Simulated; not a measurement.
# I5Tl3Pb2, B3LYP: a self-consistent calculation at fixed positions

Program: an electronic-structure code (development build), plane waves with its own PAW datasets. The system is an isolated atom, molecule or cluster in a periodic box.

## Input

Lengths are in Å, energies in eV and positions fractional. Keys for the starting density, mixing and convergence are left out.

```yaml
crystal:
  lattice:
    - [15.412779, 0.0, 0.0]
    - [0.0, 13.467055, 0.0]
    - [0.0, 0.0, 15.010438]
  atoms:
    - { symbol: I, position: [0.762479395, 0.478110243, 0.476510566], spin: 0.1 }
    - { symbol: Tl, position: [0.439177914, 0.372787103, 0.7468534], spin: 0.1 }
    - { symbol: Tl, position: [0.613903898, 0.674511177, 0.459218246], spin: 0.1 }
    - { symbol: I, position: [0.578289608, 0.624925564, 0.697257376], spin: 0.1 }
    - { symbol: I, position: [0.474434533, 0.42494399, 0.510320203], spin: 0.1 }
    - { symbol: Pb, position: [0.645541094, 0.282907356, 0.520265357], spin: 0.1 }
    - { symbol: I, position: [0.561216671, 0.570744373, 0.2531466], spin: 0.1 }
    - { symbol: Tl, position: [0.237520605, 0.467817538, 0.524201264], spin: 0.1 }
    - { symbol: I, position: [0.377819233, 0.717092644, 0.475657999], spin: 0.1 }
    - { symbol: Pb, position: [0.445347598, 0.375235448, 0.295934468], spin: 0.1 }
kpoints:
  mp_grid: { grid: [1, 1, 1], shift: [0, 0, 0] }
magnetization:
  spin_polarized: true
scf:
  occupations: { method: fermi_dirac }
hamiltonian:
  pseudopotentials: { kind: paw }
  xc: b3lyp
basis:
  ecutwfc: 420
total_charge: -1
```

## Result

- Free energy: -95866.2785 eV per cell, -9586.6279 eV per atom (its zero depends on the PAW datasets)
- Valence electrons: 153
- k-points at the start of the run: 1
- Spin: collinear
- Total spin moment of the cell: about 1.0 μB

Electrons near each atom are the smooth valence density's integral over a sphere (radii in Å: I 1.40, Tl 1.40, Pb 1.40). The spheres may overlap, only waves up to 11 Å⁻¹ are summed, and the values aren't ionic charges. The spin moments are the program's own, from other spheres that don't overlap.

| Atom | Electrons | Spin moment, μB |
|---|---|---|
| I 1 | 15.06 | 0.01 |
| Tl 2 | 11.08 | -0.14 |
| Tl 3 | 11.09 | 0.00 |
| I 4 | 15.06 | 0.00 |
| I 5 | 15.04 | 0.00 |
| Pb 6 | 11.81 | 0.34 |
| I 7 | 15.05 | 0.01 |
| Tl 8 | 11.08 | -0.14 |
| I 9 | 15.06 | 0.00 |
| Pb 10 | 11.81 | 0.34 |

Long-wave Fourier components of the smooth valence density, as its integral over the cell times exp(-iG·r), in electrons:

| h k l | d, Å | Re | Im |
|---|---|---|---|
| 1 0 0 | 15.413 | -98.9 | 13.9 |
| 0 0 1 | 15.010 | -97.6 | -4.76 |
| 0 1 0 | 13.467 | -100 | 3.02 |
| 1 0 1 | 10.753 | 53.4 | -5.44 |
| 1 0 -1 | 10.753 | 48.8 | -13.4 |
| 1 1 0 | 10.141 | 59.2 | -15.6 |
| 1 -1 0 | 10.141 | 61.9 | -5.16 |
| 0 1 1 | 10.024 | 63.1 | 2.64 |
| 0 1 -1 | 10.024 | 57.0 | -8.16 |
| 1 1 1 | 8.403 | -42.1 | 4.59 |
| 1 1 -1 | 8.403 | -29.0 | 18.4 |
| 1 -1 1 | 8.403 | -18.8 | -1.41 |
| 1 -1 -1 | 8.403 | -12.4 | 3.18 |
| 2 0 0 | 7.706 | 24.6 | -10.2 |

This state isn't known to be the ground state.
